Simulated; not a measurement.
# Ga14Rb2, a composed functional: a self-consistent calculation at fixed positions

Program: an electronic-structure code (development build), plane waves with its own PAW datasets. The cell is a known structure type with other elements put in, at an estimated volume, with no exact symmetry. It was generated, and needn't be a real material.

## Input

Lengths are in Å, energies in eV and positions fractional. Keys for the starting density, mixing and convergence are left out.

```yaml
crystal:
  lattice:
    - [5.8522187, 3.37321959, 0.02691935]
    - [5.83623685, -3.34554935, -0.002939]
    - [-1.96836922, -3.40703632, -9.72297992]
  atoms:
    - { symbol: Ga, position: [0.742964, 0.172298, 0.548824] }
    - { symbol: Ga, position: [0.267692, 0.822836, 0.418604] }
    - { symbol: Ga, position: [0.581133, 0.466349, 0.157563] }
    - { symbol: Ga, position: [0.398607, 0.565825, 0.876464] }
    - { symbol: Ga, position: [0.448916, 0.239174, 0.262506] }
    - { symbol: Ga, position: [0.537563, 0.761024, 0.740104] }
    - { symbol: Ga, position: [0.489047, 0.265064, 0.745413] }
    - { symbol: Ga, position: [0.071928, 0.250554, 0.270825] }
    - { symbol: Ga, position: [0.437247, 0.796086, 0.256123] }
    - { symbol: Ga, position: [0.986133, 0.742527, 0.735046] }
    - { symbol: Rb, position: [0.016422, 0.21831, 0.912947] }
    - { symbol: Rb, position: [0.874474, 0.812681, 0.094471] }
    - { symbol: Ga, position: [0.83513, 0.830642, 0.438885] }
    - { symbol: Ga, position: [0.777201, 0.570516, 0.569738] }
    - { symbol: Ga, position: [0.130634, 0.17912, 0.556232] }
    - { symbol: Ga, position: [0.24264, 0.441023, 0.441075] }
kpoints:
  mp_grid: { grid: [4, 3, 2], shift: [0.5, 0.0, 0.0] }
magnetization:
  spin_polarized: false
scf:
  occupations: { method: fermi_dirac }
  lower_state_search: "off"
hamiltonian:
  pseudopotentials: { kind: paw }
  xc: { exchange: { rpbe: 0.62, rpw86: 0.38 }, correlation: pbesol }
basis:
  ecutwfc: 420
```

## Result

- Free energy: -59837.8736 eV per cell, -3739.8671 eV per atom (its zero depends on the PAW datasets)
- Energy extrapolated to zero smearing: -59837.8248 eV per cell
- Valence electrons: 200
- k-points at the start of the run: 12
- Spin: not polarised

Electrons near each atom are the smooth valence density's integral over a sphere (radii in Å: Ga 1.40, Rb 1.40). The spheres may overlap, only waves up to 11 Å⁻¹ are summed, and the values aren't ionic charges.

| Atom | Electrons |
|---|---|
| Ga 1 | 12.02 |
| Ga 2 | 12.08 |
| Ga 3 | 12.08 |
| Ga 4 | 12.15 |
| Ga 5 | 12.04 |
| Ga 6 | 11.86 |
| Ga 7 | 11.86 |
| Ga 8 | 12.08 |
| Ga 9 | 12.12 |
| Ga 10 | 11.98 |
| Rb 11 | 7.50 |
| Rb 12 | 7.45 |
| Ga 13 | 12.08 |
| Ga 14 | 12.12 |
| Ga 15 | 12.03 |
| Ga 16 | 12.11 |

Long-wave Fourier components of the smooth valence density, as the integral over the cell of the density times exp(-iG·r), in electrons:

| h k l | d, Å | Re | Im |
|---|---|---|---|
| 0 0 1 | 9.704 | -44.8 | -3.85 |
| 1 0 -1 | 5.733 | -1.17 | -3.70 |
| 1 1 0 | 5.726 | 5.71 | -0.58 |
| 0 1 0 | 5.694 | -14.8 | 1.97 |
| 1 1 -1 | 5.429 | 25.5 | -2.79 |
| 0 1 1 | 5.410 | -20.1 | -2.77 |
| 1 0 0 | 5.400 | -15.7 | -5.81 |
| 0 0 2 | 4.852 | -18.2 | 4.58 |
| 1 0 -2 | 4.574 | 1.74 | 12.6 |
| 1 1 1 | 4.550 | 4.90 | 0.69 |
| 0 1 -1 | 4.529 | -0.65 | 7.37 |
| 1 1 -2 | 4.131 | 15.6 | -3.52 |
| 0 1 2 | 4.126 | -7.65 | -1.08 |
| 1 0 1 | 4.103 | -29.2 | 4.26 |

This state isn't known to be the ground state.
